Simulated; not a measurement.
# Ta4Al12, PBE: a self-consistent calculation at fixed positions

Program: an electronic-structure code (development build), plane waves with its own PAW datasets. The cell is strained, with displaced atoms. It was generated, and needn't be a real material.

## Input

Lengths are in Å, energies in eV and positions fractional. Keys for the starting density, mixing and convergence are left out.

```yaml
crystal:
  lattice:
    - [-1.903176, 5.791208, 4.347377]
    - [5.981512, -1.919132, 4.454503]
    - [1.924776, 1.940733, -4.351601]
  atoms:
    - { symbol: Ta, position: [0.270828, 0.259119, 0.531903] }
    - { symbol: Ta, position: [0.250714, 0.779584, 0.036687] }
    - { symbol: Ta, position: [0.776279, 0.220171, 0.990732] }
    - { symbol: Ta, position: [0.717537, 0.764263, 0.506417] }
    - { symbol: Al, position: [0.032618, 0.983942, 0.021898] }
    - { symbol: Al, position: [0.021268, 0.535049, 0.48988] }
    - { symbol: Al, position: [0.515786, 0.003245, 0.520875] }
    - { symbol: Al, position: [0.495304, 0.506882, 0.041092] }
    - { symbol: Al, position: [0.371429, 0.072585, 0.965179] }
    - { symbol: Al, position: [0.373784, 0.616948, 0.480336] }
    - { symbol: Al, position: [0.886333, 0.107192, 0.548852] }
    - { symbol: Al, position: [0.912578, 0.620328, 0.018197] }
    - { symbol: Al, position: [0.121869, 0.371514, 0.040484] }
    - { symbol: Al, position: [0.120792, 0.888455, 0.501371] }
    - { symbol: Al, position: [0.615765, 0.366924, 0.506037] }
    - { symbol: Al, position: [0.628223, 0.914369, 0.00518] }
kpoints:
  mp_grid: { grid: [3, 3, 4], shift: [0.0, 0.0, 0.0] }
magnetization:
  spin_polarized: false
scf:
  occupations: { method: fermi_dirac }
  lower_state_search: "off"
hamiltonian:
  pseudopotentials: { kind: paw }
  xc: pbe
basis:
  ecutwfc: 420
```

## Result

- Free energy: -46179.1020 eV per cell, -2886.1939 eV per atom (its zero depends on the PAW datasets)
- Energy extrapolated to zero smearing: -46179.0122 eV per cell
- Valence electrons: 88
- k-points at the start of the run: 19
- Spin: not polarised

Electrons near each atom are the smooth valence density's integral over a sphere (radii in Å: Ta 1.40, Al 1.40). The spheres may overlap, only waves up to 11 Å⁻¹ are summed, and the values aren't ionic charges.

| Atom | Electrons |
|---|---|
| Ta 1 | 11.17 |
| Ta 2 | 11.45 |
| Ta 3 | 11.28 |
| Ta 4 | 11.28 |
| Al 5 | 2.58 |
| Al 6 | 2.20 |
| Al 7 | 2.60 |
| Al 8 | 2.21 |
| Al 9 | 2.47 |
| Al 10 | 2.32 |
| Al 11 | 2.36 |
| Al 12 | 2.20 |
| Al 13 | 2.33 |
| Al 14 | 2.41 |
| Al 15 | 2.10 |
| Al 16 | 2.42 |

Long-wave Fourier components of the smooth valence density, as its integral over the cell times exp(-iG·r), in electrons:

| h k l | d, Å | Re | Im |
|---|---|---|---|
| 0 1 0 | 7.275 | 5.84 | 0.75 |
| 1 0 0 | 7.069 | -1.55 | -1.47 |
| 1 -1 0 | 5.512 | -0.59 | 3.70 |
| 1 1 0 | 4.720 | 0.37 | -0.01 |
| 0 1 -1 | 4.660 | -1.22 | -1.58 |
| 0 0 1 | 4.646 | -0.08 | 0.24 |
| 1 0 -1 | 4.636 | 6.79 | 0.17 |
| 1 1 -1 | 4.375 | 31.2 | 0.69 |
| 0 2 0 | 3.638 | -25.5 | 2.15 |
| 1 -1 -1 | 3.567 | -27.5 | -3.32 |
| 1 -1 1 | 3.538 | -27.9 | 2.24 |
| 2 0 0 | 3.535 | -25.8 | 0.60 |
| 0 2 -1 | 3.459 | 0.62 | -1.05 |
| 1 -2 0 | 3.458 | -4.36 | 1.10 |

This state isn't known to be the ground state.
